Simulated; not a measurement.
# K2CdSe2O6, a composed functional: a self-consistent calculation at fixed positions

Program: an electronic-structure code (development build), plane waves with its own PAW datasets. The cell matches entry 1560327 of the Crystallography Open Database, at 0.979 times its volume per atom.

## Input

Lengths are in Å, energies in eV and positions fractional. Keys for the starting density, mixing and convergence are left out.

```yaml
crystal:
  lattice:
    - [5.657478, 0.0, 0.0]
    - [-2.828739, 4.89952, 0.0]
    - [0.0, -3.266344, 6.271832]
  atoms:
    - { symbol: K, position: [0.80396, 0.60782, 0.41178] }
    - { symbol: K, position: [0.19604, 0.39218, 0.58822] }
    - { symbol: Cd, position: [0.0, 0.0, 0.0] }
    - { symbol: Se, position: [0.624, 0.2479, 0.8719] }
    - { symbol: Se, position: [0.376, 0.7521, 0.1281] }
    - { symbol: O, position: [0.74196, 0.01822, 0.76018] }
    - { symbol: O, position: [0.74196, 0.48392, 0.76018] }
    - { symbol: O, position: [0.27626, 0.01822, 0.76018] }
    - { symbol: O, position: [0.25804, 0.98178, 0.23982] }
    - { symbol: O, position: [0.72374, 0.98178, 0.23982] }
    - { symbol: O, position: [0.25804, 0.51608, 0.23982] }
kpoints:
  mp_grid: { grid: [4, 4, 3], shift: [0.0, 0.0, 0.0] }
magnetization:
  spin_polarized: false
scf:
  occupations: { method: methfessel_paxton, width: 0.2268 }
  lower_state_search: "off"
hamiltonian:
  pseudopotentials: { kind: paw }
  xc: { exchange: r2scan, correlation: pbe }
basis:
  ecutwfc: 500
```

## Result

- Free energy: -25719.9503 eV per cell, -2338.1773 eV per atom (its zero depends on the PAW datasets)
- Energy extrapolated to zero smearing: -25719.9503 eV per cell
- Valence electrons: 106
- k-points at the start of the run: 26
- Spin: not polarised

Electrons near each atom are the smooth valence density's integral over a sphere (radii in Å: K 1.40, Cd 1.40, Se 1.40, O 0.95). The spheres may overlap, only waves up to 11 Å⁻¹ are summed, and the values aren't ionic charges.

| Atom | Electrons |
|---|---|
| K 1 | 7.84 |
| K 2 | 7.84 |
| Cd 3 | 18.64 |
| Se 4 | 17.15 |
| Se 5 | 17.15 |
| O 6 | 5.82 |
| O 7 | 5.82 |
| O 8 | 5.82 |
| O 9 | 5.82 |
| O 10 | 5.82 |
| O 11 | 5.82 |

Long-wave Fourier components of the smooth valence density, as its integral over the cell times exp(-iG·r), in electrons:

| h k l | d, Å | Re | Im |
|---|---|---|---|
| 0 0 1 | 6.272 | 26.9 | 0.00 |
| 1 -1 0 | 4.741 | -0.40 | 0.00 |
| 0 1 -1 | 4.741 | -0.39 | 0.00 |
| 1 0 0 | 4.741 | -0.39 | 0.00 |
| 0 1 0 | 4.346 | 16.8 | 0.00 |
| 1 0 -1 | 4.346 | 16.8 | 0.00 |
| 1 -1 1 | 4.346 | 16.8 | 0.00 |
| 1 -1 -1 | 3.393 | -15.7 | 0.00 |
| 0 1 -2 | 3.393 | -15.7 | 0.00 |
| 1 0 1 | 3.393 | -15.7 | 0.00 |
| 0 0 2 | 3.136 | -9.64 | 0.00 |
| 0 1 1 | 2.984 | 42.0 | 0.00 |
| 1 0 -2 | 2.984 | 42.0 | 0.00 |
| 1 -1 2 | 2.984 | 42.0 | 0.00 |

This state isn't known to be the ground state.
